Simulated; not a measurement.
# Ga2Nb6, r2SCAN: a self-consistent calculation at fixed positions

Program: an electronic-structure code (development build), plane waves with its own PAW datasets. The cell is a known structure type with other elements put in, at an estimated volume. It was generated, and needn't be a real material.

## Input

Lengths are in Å, energies in eV and positions fractional. Keys for the starting density, mixing and convergence are left out.

```yaml
crystal:
  lattice:
    - [4.92054852, 0.0, 0.0]
    - [0.0, 4.92054852, 0.0]
    - [0.0, 0.0, 4.92054852]
  atoms:
    - { symbol: Ga, position: [0.0, 0.0, 0.0] }
    - { symbol: Ga, position: [0.5, 0.5, 0.5] }
    - { symbol: Nb, position: [0.25, 0.0, 0.5] }
    - { symbol: Nb, position: [0.5, 0.75, 0.0] }
    - { symbol: Nb, position: [0.75, 0.0, 0.5] }
    - { symbol: Nb, position: [0.5, 0.25, 0.0] }
    - { symbol: Nb, position: [0.0, 0.5, 0.75] }
    - { symbol: Nb, position: [0.0, 0.5, 0.25] }
kpoints:
  mp_grid: { grid: [4, 4, 4], shift: [0.5, 0.5, 0.5] }
magnetization:
  spin_polarized: false
scf:
  occupations: { method: cold, width: 0.0201 }
  lower_state_search: "off"
hamiltonian:
  pseudopotentials: { kind: paw }
  xc: r2scan
basis:
  ecutwfc: 500
```

## Result

- Free energy: -34962.4072 eV per cell, -4370.3009 eV per atom (its zero depends on the PAW datasets)
- Energy extrapolated to zero smearing: -34962.4059 eV per cell
- Valence electrons: 104
- k-points at the start of the run: 4
- Spin: not polarised

Electrons near each atom are the smooth valence density's integral over a sphere (radii in Å: Ga 1.40, Nb 1.40). The spheres may overlap, only waves up to 11 Å⁻¹ are summed, and the values aren't ionic charges.

| Atom | Electrons |
|---|---|
| Ga 1 | 12.83 |
| Ga 2 | 12.83 |
| Nb 3 | 11.87 |
| Nb 4 | 11.87 |
| Nb 5 | 11.87 |
| Nb 6 | 11.87 |
| Nb 7 | 11.87 |
| Nb 8 | 11.87 |

Long-wave Fourier components of the smooth valence density, as its integral over the cell times exp(-iG·r), in electrons:

| h k l | d, Å | Re | Im |
|---|---|---|---|
| 0 1 1 | 3.479 | 3.77 | 0.00 |
| 0 1 -1 | 3.479 | 3.77 | 0.00 |
| 1 0 1 | 3.479 | 3.77 | 0.00 |
| 1 0 -1 | 3.479 | 3.77 | 0.00 |
| 1 1 0 | 3.479 | 3.77 | 0.00 |
| 1 -1 0 | 3.479 | 3.77 | 0.00 |
| 0 0 2 | 2.460 | 26.8 | 0.00 |
| 0 2 0 | 2.460 | 26.8 | 0.00 |
| 2 0 0 | 2.460 | 26.8 | 0.00 |
| 0 1 2 | 2.200 | 17.6 | 0.00 |
| 0 1 -2 | 2.200 | 17.6 | 0.00 |
| 0 2 1 | 2.200 | -17.6 | 0.00 |
| 0 2 -1 | 2.200 | -17.6 | 0.00 |
| 1 0 2 | 2.200 | -17.6 | 0.00 |

This state isn't known to be the ground state.
